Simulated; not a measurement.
# IrRb2C6, RPBE: a self-consistent calculation at fixed positions

Program: an electronic-structure code (development build), plane waves with its own PAW datasets. The cell is a known structure type with other elements put in, at an estimated volume. It was generated, and needn't be a real material.

## Input

Lengths are in Å, energies in eV and positions fractional. Keys for the starting density, mixing and convergence are left out.

```yaml
crystal:
  lattice:
    - [2.820063, 4.884492, 0.0]
    - [-2.820063, 4.884492, 0.0]
    - [0.0, 0.0, 4.527647]
  atoms:
    - { symbol: Ir, position: [0.0, 0.0, 0.5] }
    - { symbol: Rb, position: [0.6667, 0.6666, 0.20338] }
    - { symbol: Rb, position: [0.3333, 0.3334, 0.79662] }
    - { symbol: C, position: [0.15652, 0.15648, 0.2798] }
    - { symbol: C, position: [0.687, 0.15652, 0.2798] }
    - { symbol: C, position: [0.15648, 0.687, 0.2798] }
    - { symbol: C, position: [0.313, 0.84352, 0.7202] }
    - { symbol: C, position: [0.84352, 0.84348, 0.7202] }
    - { symbol: C, position: [0.84348, 0.313, 0.7202] }
kpoints:
  mp_grid: { grid: [4, 4, 4], shift: [0.0, 0.0, 0.5] }
magnetization:
  spin_polarized: false
scf:
  occupations: { method: fermi_dirac }
  lower_state_search: "off"
hamiltonian:
  pseudopotentials: { kind: paw }
  xc: rpbe
total_charge: -1
basis:
  ecutwfc: 420
```

## Result

- Free energy: -19971.8882 eV per cell, -2219.0987 eV per atom (its zero depends on the PAW datasets)
- Energy extrapolated to zero smearing: -19971.7927 eV per cell
- Valence electrons: 60
- k-points at the start of the run: 20
- Spin: not polarised

Electrons near each atom are the smooth valence density's integral over a sphere (radii in Å: Ir 1.40, Rb 1.40, C 1.06). The spheres may overlap, only waves up to 11 Å⁻¹ are summed, and the values aren't ionic charges.

| Atom | Electrons |
|---|---|
| Ir 1 | 18.32 |
| Rb 2 | 7.68 |
| Rb 3 | 7.68 |
| C 4 | 3.68 |
| C 5 | 3.68 |
| C 6 | 3.68 |
| C 7 | 3.68 |
| C 8 | 3.68 |
| C 9 | 3.68 |

Long-wave Fourier components of the smooth valence density, as its integral over the cell times exp(-iG·r), in electrons:

| h k l | d, Å | Re | Im |
|---|---|---|---|
| 0 1 0 | 4.885 | 11.6 | 0.00 |
| 1 0 0 | 4.885 | 11.6 | 0.00 |
| 1 1 0 | 4.885 | 11.6 | 0.00 |
| 0 0 1 | 4.528 | -12.8 | 0.00 |
| 0 1 1 | 3.321 | -8.76 | 0.00 |
| 0 1 -1 | 3.321 | -16.7 | 0.00 |
| 1 0 1 | 3.321 | -8.76 | 0.00 |
| 1 0 -1 | 3.321 | -16.7 | 0.00 |
| 1 1 1 | 3.321 | -16.7 | 0.00 |
| 1 1 -1 | 3.321 | -8.76 | 0.00 |
| 1 -1 0 | 2.820 | 12.8 | 0.00 |
| 1 2 0 | 2.820 | 12.8 | 0.00 |
| 2 1 0 | 2.820 | 12.8 | 0.00 |
| 0 2 0 | 2.442 | -0.34 | 0.00 |

This state isn't known to be the ground state.
